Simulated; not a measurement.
# CdP, a composed functional: a self-consistent calculation at fixed positions

Program: an electronic-structure code (development build), plane waves with its own PAW datasets. The cell is a known structure type with other elements put in, then strained and with its atoms displaced. It was generated, and needn't be a real material.

## Input

Lengths are in Å, energies in eV and positions fractional. Keys for the starting density, mixing and convergence are left out.

```yaml
crystal:
  lattice:
    - [-0.005214, 2.927871, 2.92702]
    - [2.886415, -0.028962, 2.950768]
    - [2.863541, 2.928745, -0.006088]
  atoms:
    - { symbol: Cd, position: [0.988838, 0.002713, 0.997981] }
    - { symbol: P, position: [0.221212, 0.254529, 0.308495] }
kpoints:
  mp_grid: { grid: [5, 5, 5], shift: [0.5, 0.5, 0.0] }
magnetization:
  spin_polarized: false
scf:
  occupations: { method: fermi_dirac }
  lower_state_search: "off"
hamiltonian:
  pseudopotentials: { kind: paw }
  xc: { exchange: { slater: 0.45, rpbe: 0.55 }, correlation: lyp }
basis:
  ecutwfc: 420
```

## Result

- Free energy: -8907.1179 eV per cell, -4453.5590 eV per atom (its zero depends on the PAW datasets)
- Energy extrapolated to zero smearing: -8907.0920 eV per cell
- Valence electrons: 25
- k-points at the start of the run: 63
- Spin: not polarised

Electrons near each atom are the smooth valence density's integral over a sphere (radii in Å: Cd 1.40, P 1.39). The spheres may overlap, only waves up to 11 Å⁻¹ are summed, and the values aren't ionic charges.

| Atom | Electrons |
|---|---|
| Cd 1 | 18.92 |
| P 2 | 4.44 |

Long-wave Fourier components of the smooth valence density, as its integral over the cell times exp(-iG·r), in electrons:

| h k l | d, Å | Re | Im |
|---|---|---|---|
| 0 1 0 | 3.401 | 14.4 | -2.49 |
| 0 0 1 | 3.365 | 13.6 | -1.85 |
| 1 0 0 | 3.365 | 14.8 | -1.16 |
| 1 1 1 | 3.357 | 14.8 | 3.10 |
| 1 0 1 | 2.943 | 11.6 | 1.41 |
| 1 1 0 | 2.942 | 11.6 | 0.44 |
| 0 1 1 | 2.877 | 11.6 | 0.56 |
| 0 1 -1 | 2.091 | 10.1 | -0.17 |
| 2 1 1 | 2.070 | 9.96 | 1.29 |
| 1 -1 0 | 2.067 | 9.96 | 0.92 |
| 1 2 1 | 2.063 | 9.97 | 0.37 |
| 1 0 -1 | 2.051 | 9.79 | 0.72 |
| 1 1 2 | 2.047 | 9.76 | 0.55 |
| 1 -1 1 | 1.781 | 7.78 | 0.79 |

This state isn't known to be the ground state.
